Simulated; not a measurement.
# SbF5SNa, a composed functional: a self-consistent calculation at fixed positions

Program: an electronic-structure code (development build), plane waves with its own PAW datasets. The cell is a crystal's, with a point defect. It was generated, and needn't be a real material.

## Input

Lengths are in Å, energies in eV and positions fractional. Keys for the starting density, mixing and convergence are left out.

```yaml
crystal:
  lattice:
    - [-0.154191, 4.169898, 4.045638]
    - [4.141913, -0.061186, 3.952634]
    - [4.049475, 3.984456, 0.031251]
  atoms:
    - { symbol: Sb, position: [0.998171, 0.989606, 0.029868] }
    - { symbol: F, position: [0.780168, 0.21778, 0.219904] }
    - { symbol: F, position: [0.192816, 0.783849, 0.237626] }
    - { symbol: S, position: [0.213693, 0.768782, 0.794223] }
    - { symbol: F, position: [0.796927, 0.215896, 0.779744] }
    - { symbol: F, position: [0.216923, 0.19429, 0.78811] }
    - { symbol: F, position: [0.787983, 0.786209, 0.227733] }
    - { symbol: Na, position: [0.514716, 0.509658, 0.467324] }
kpoints:
  mp_grid: { grid: [4, 4, 4], shift: [0.0, 0.0, 0.0] }
magnetization:
  spin_polarized: false
scf:
  occupations: { method: methfessel_paxton, width: 0.1442 }
  lower_state_search: "off"
hamiltonian:
  pseudopotentials: { kind: paw }
  xc: { exchange: { pbe: 0.49, rpbe: 0.51 }, correlation: pbe }
basis:
  ecutwfc: 420
```

## Result

- Free energy: -12919.6579 eV per cell, -1614.9572 eV per atom (its zero depends on the PAW datasets)
- Energy extrapolated to zero smearing: -12919.6550 eV per cell
- Valence electrons: 65
- k-points at the start of the run: 36
- Spin: not polarised

Electrons near each atom are the smooth valence density's integral over a sphere (radii in Å: Sb 1.40, F 0.96, S 1.32, Na 1.40). The spheres may overlap, only waves up to 11 Å⁻¹ are summed, and the values aren't ionic charges.

| Atom | Electrons |
|---|---|
| Sb 1 | 17.47 |
| F 2 | 6.87 |
| F 3 | 6.98 |
| S 4 | 5.85 |
| F 5 | 6.81 |
| F 6 | 6.92 |
| F 7 | 6.99 |
| Na 8 | 8.42 |

Long-wave Fourier components of the smooth valence density, as its integral over the cell times exp(-iG·r), in electrons:

| h k l | d, Å | Re | Im |
|---|---|---|---|
| 1 0 0 | 4.882 | 13.1 | 2.93 |
| 0 1 0 | 4.733 | 11.9 | -0.51 |
| 1 1 1 | 4.649 | 12.8 | -3.58 |
| 0 0 1 | 4.600 | 10.1 | -5.85 |
| 0 1 1 | 4.167 | 33.3 | -1.54 |
| 1 0 1 | 4.101 | 29.1 | -1.77 |
| 1 1 0 | 3.982 | 29.2 | 0.10 |
| 1 -1 0 | 3.013 | 9.27 | -0.73 |
| 2 1 1 | 2.901 | 4.71 | -0.81 |
| 1 0 -1 | 2.899 | 8.11 | 1.00 |
| 1 2 1 | 2.859 | 9.60 | -2.45 |
| 1 1 2 | 2.840 | 7.93 | -1.51 |
| 0 1 -1 | 2.815 | 2.71 | -0.75 |
| 1 -1 -1 | 2.558 | 2.89 | -0.04 |

This state isn't known to be the ground state.
